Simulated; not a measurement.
# In4Ca4Tm4, LDA: a self-consistent calculation at fixed positions

Program: an electronic-structure code (development build), plane waves with its own PAW datasets. The cell is a known structure type with other elements put in, at an estimated volume. It was generated, and needn't be a real material.

## Input

Lengths are in Å, energies in eV and positions fractional. Keys for the starting density, mixing and convergence are left out.

```yaml
crystal:
  lattice:
    - [8.175664, 0.0, 0.0]
    - [0.0, 5.017436, 0.0]
    - [0.0, 0.0, 9.402839]
  atoms:
    - { symbol: In, position: [0.2619, 0.25, 0.3898] }
    - { symbol: In, position: [0.2381, 0.75, 0.8898] }
    - { symbol: In, position: [0.7619, 0.25, 0.1102] }
    - { symbol: In, position: [0.7381, 0.75, 0.6102] }
    - { symbol: Ca, position: [0.1507, 0.25, 0.0708] }
    - { symbol: Ca, position: [0.3493, 0.75, 0.5708] }
    - { symbol: Ca, position: [0.6507, 0.25, 0.4292] }
    - { symbol: Ca, position: [0.8493, 0.75, 0.9292] }
    - { symbol: Tm, position: [0.0215, 0.25, 0.6811] }
    - { symbol: Tm, position: [0.4785, 0.75, 0.1811] }
    - { symbol: Tm, position: [0.5215, 0.25, 0.8189] }
    - { symbol: Tm, position: [0.9785, 0.75, 0.3189] }
kpoints:
  mp_grid: { grid: [3, 4, 2], shift: [0.5, 0.0, 0.0] }
magnetization:
  spin_polarized: false
scf:
  occupations: { method: fermi_dirac, width: 0.0104 }
  lower_state_search: "off"
hamiltonian:
  pseudopotentials: { kind: paw }
  xc: lda
basis:
  ecutwfc: 420
```

## Result

- Free energy: -79650.5798 eV per cell, -6637.5483 eV per atom (its zero depends on the PAW datasets)
- Energy extrapolated to zero smearing: -79650.5639 eV per cell
- Valence electrons: 184
- k-points at the start of the run: 12
- Spin: not polarised

Electrons near each atom are the smooth valence density's integral over a sphere (radii in Å: In 1.40, Ca 1.40, Tm 1.40). The spheres may overlap, only waves up to 11 Å⁻¹ are summed, and the values aren't ionic charges.

| Atom | Electrons |
|---|---|
| In 1 | 11.55 |
| In 2 | 11.55 |
| In 3 | 11.55 |
| In 4 | 11.55 |
| Ca 5 | 8.48 |
| Ca 6 | 8.48 |
| Ca 7 | 8.48 |
| Ca 8 | 8.48 |
| Tm 9 | 20.78 |
| Tm 10 | 20.78 |
| Tm 11 | 20.78 |
| Tm 12 | 20.78 |

Long-wave Fourier components of the smooth valence density, as its integral over the cell times exp(-iG·r), in electrons:

| h k l | d, Å | Re | Im |
|---|---|---|---|
| 1 0 1 | 6.170 | -13.9 | 0.00 |
| 1 0 -1 | 6.170 | -13.9 | 0.00 |
| 0 0 2 | 4.701 | -23.2 | 0.00 |
| 0 1 1 | 4.427 | 30.3 | 0.00 |
| 0 1 -1 | 4.427 | -30.3 | 0.00 |
| 2 0 0 | 4.088 | 23.7 | 0.00 |
| 1 0 2 | 4.076 | 12.4 | 0.00 |
| 1 0 -2 | 4.076 | -12.4 | 0.00 |
| 1 1 1 | 3.893 | 12.7 | 0.00 |
| 1 1 -1 | 3.893 | 12.7 | 0.00 |
| 1 -1 1 | 3.893 | -12.7 | 0.00 |
| 1 -1 -1 | 3.893 | -12.7 | 0.00 |
| 2 0 1 | 3.749 | 9.78 | 0.00 |
| 2 0 -1 | 3.749 | -9.78 | 0.00 |

This state isn't known to be the ground state.
